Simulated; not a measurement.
# LiBr2Ga, PBE: a self-consistent calculation at fixed positions

Program: an electronic-structure code (development build), plane waves with its own PAW datasets. The cell is a known structure type with other elements put in, then strained and with its atoms displaced. It was generated, and needn't be a real material.

## Input

Lengths are in Å, energies in eV and positions fractional. Keys for the starting density, mixing and convergence are left out.

```yaml
crystal:
  lattice:
    - [-0.004378, 3.857084, 3.771243]
    - [3.721015, -0.000379, 3.767244]
    - [3.754142, 3.886213, -0.033507]
  atoms:
    - { symbol: Li, position: [0.354368, 0.580429, 0.505751] }
    - { symbol: Br, position: [0.088869, 0.272071, 0.304446] }
    - { symbol: Br, position: [0.768754, 0.704142, 0.792939] }
    - { symbol: Ga, position: [0.093118, 0.932442, 0.980856] }
kpoints:
  mp_grid: { grid: [4, 4, 4], shift: [0.5, 0.5, 0.5] }
magnetization:
  spin_polarized: false
scf:
  occupations: { method: fermi_dirac }
  lower_state_search: "off"
hamiltonian:
  pseudopotentials: { kind: paw }
  xc: pbe
basis:
  ecutwfc: 420
```

## Result

- Free energy: -9557.0380 eV per cell, -2389.2595 eV per atom (its zero depends on the PAW datasets)
- Energy extrapolated to zero smearing: -9557.0380 eV per cell
- Valence electrons: 30
- k-points at the start of the run: 32
- Spin: not polarised

Electrons near each atom are the smooth valence density's integral over a sphere (radii in Å: Li 1.40, Br 1.40, Ga 1.40). The spheres may overlap, only waves up to 11 Å⁻¹ are summed, and the values aren't ionic charges.

| Atom | Electrons |
|---|---|
| Li 1 | 2.31 |
| Br 2 | 6.05 |
| Br 3 | 6.06 |
| Ga 4 | 11.54 |

Long-wave Fourier components of the smooth valence density, as its integral over the cell times exp(-iG·r), in electrons:

| h k l | d, Å | Re | Im |
|---|---|---|---|
| 0 0 1 | 4.423 | 8.14 | 1.45 |
| 1 0 0 | 4.378 | 12.2 | -5.30 |
| 0 1 0 | 4.371 | 5.88 | 5.22 |
| 1 1 1 | 4.371 | 5.80 | -1.80 |
| 1 0 1 | 3.872 | 3.09 | -3.99 |
| 1 1 0 | 3.786 | 5.05 | -4.63 |
| 0 1 1 | 3.740 | 2.59 | 5.93 |
| 0 1 -1 | 2.717 | 13.9 | 3.47 |
| 1 1 2 | 2.700 | 14.5 | 0.87 |
| 2 1 1 | 2.696 | 9.66 | -1.60 |
| 1 -1 0 | 2.680 | 7.70 | -4.41 |
| 1 0 -1 | 2.674 | 10.1 | -1.66 |
| 1 2 1 | 2.647 | 13.6 | 4.18 |
| 1 0 2 | 2.334 | 4.82 | -3.64 |

This state isn't known to be the ground state.
